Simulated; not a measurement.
# Bi2Hg2Ba, r2SCAN0: a self-consistent calculation at fixed positions

Program: an electronic-structure code (development build), plane waves with its own PAW datasets. The cell is a known structure type with other elements put in, at an estimated volume. It was generated, and needn't be a real material.

## Input

Lengths are in Å, energies in eV and positions fractional. Keys for the starting density, mixing and convergence are left out.

```yaml
crystal:
  lattice:
    - [2.553697, 4.423129, 0.0]
    - [-2.553697, 4.423129, 0.0]
    - [0.0, 0.0, 8.638432]
  atoms:
    - { symbol: Bi, position: [0.3333, 0.3334, 0.2641] }
    - { symbol: Bi, position: [0.6667, 0.6666, 0.7359] }
    - { symbol: Hg, position: [0.3333, 0.3334, 0.6274] }
    - { symbol: Hg, position: [0.6667, 0.6666, 0.3726] }
    - { symbol: Ba, position: [0.0, 0.0, 0.0] }
kpoints:
  mp_grid: { grid: [3, 3, 1], shift: [0, 0, 0] }
magnetization:
  spin_polarized: false
scf:
  occupations: { method: fermi_dirac }
hamiltonian:
  pseudopotentials: { kind: paw }
  xc: r2scan0
basis:
  ecutwfc: 500
```

## Result

The hybrid ran on the mesh above. Its free energy and density were then corrected to a 4×4×2 mesh, by adding the change that an r2SCAN run showed between the two meshes.

- Free energy: -58433.8458 eV per cell, -11686.7692 eV per atom (its zero depends on the PAW datasets)
- Valence electrons: 80
- k-points at the start of the run: 4
- Spin: not polarised

Electrons near each atom are the smooth valence density's integral over a sphere (radii in Å: Bi 1.40, Hg 1.40, Ba 1.40). The spheres may overlap, only waves up to 11 Å⁻¹ are summed, and the values aren't ionic charges.

| Atom | Electrons |
|---|---|
| Bi 1 | 12.87 |
| Bi 2 | 12.87 |
| Hg 3 | 18.48 |
| Hg 4 | 18.48 |
| Ba 5 | 7.28 |

Long-wave Fourier components of the smooth valence density, as its integral over the cell times exp(-iG·r), in electrons:

| h k l | d, Å | Re | Im |
|---|---|---|---|
| 0 0 1 | 8.638 | -20.2 | 0.00 |
| 0 1 0 | 4.423 | -21.2 | 0.00 |
| 1 0 0 | 4.423 | -21.2 | 0.00 |
| 1 1 0 | 4.423 | -21.2 | 0.00 |
| 0 0 2 | 4.319 | -16.6 | 0.00 |
| 0 1 1 | 3.937 | 17.5 | 0.00 |
| 0 1 -1 | 3.937 | 15.1 | 0.00 |
| 1 0 1 | 3.937 | 17.5 | 0.00 |
| 1 0 -1 | 3.937 | 15.0 | 0.00 |
| 1 1 1 | 3.937 | 15.0 | 0.00 |
| 1 1 -1 | 3.937 | 17.5 | 0.00 |
| 0 1 2 | 3.090 | -7.71 | 0.00 |
| 0 1 -2 | 3.090 | 31.8 | 0.00 |
| 1 0 2 | 3.090 | -7.72 | 0.00 |

This state isn't known to be the ground state.
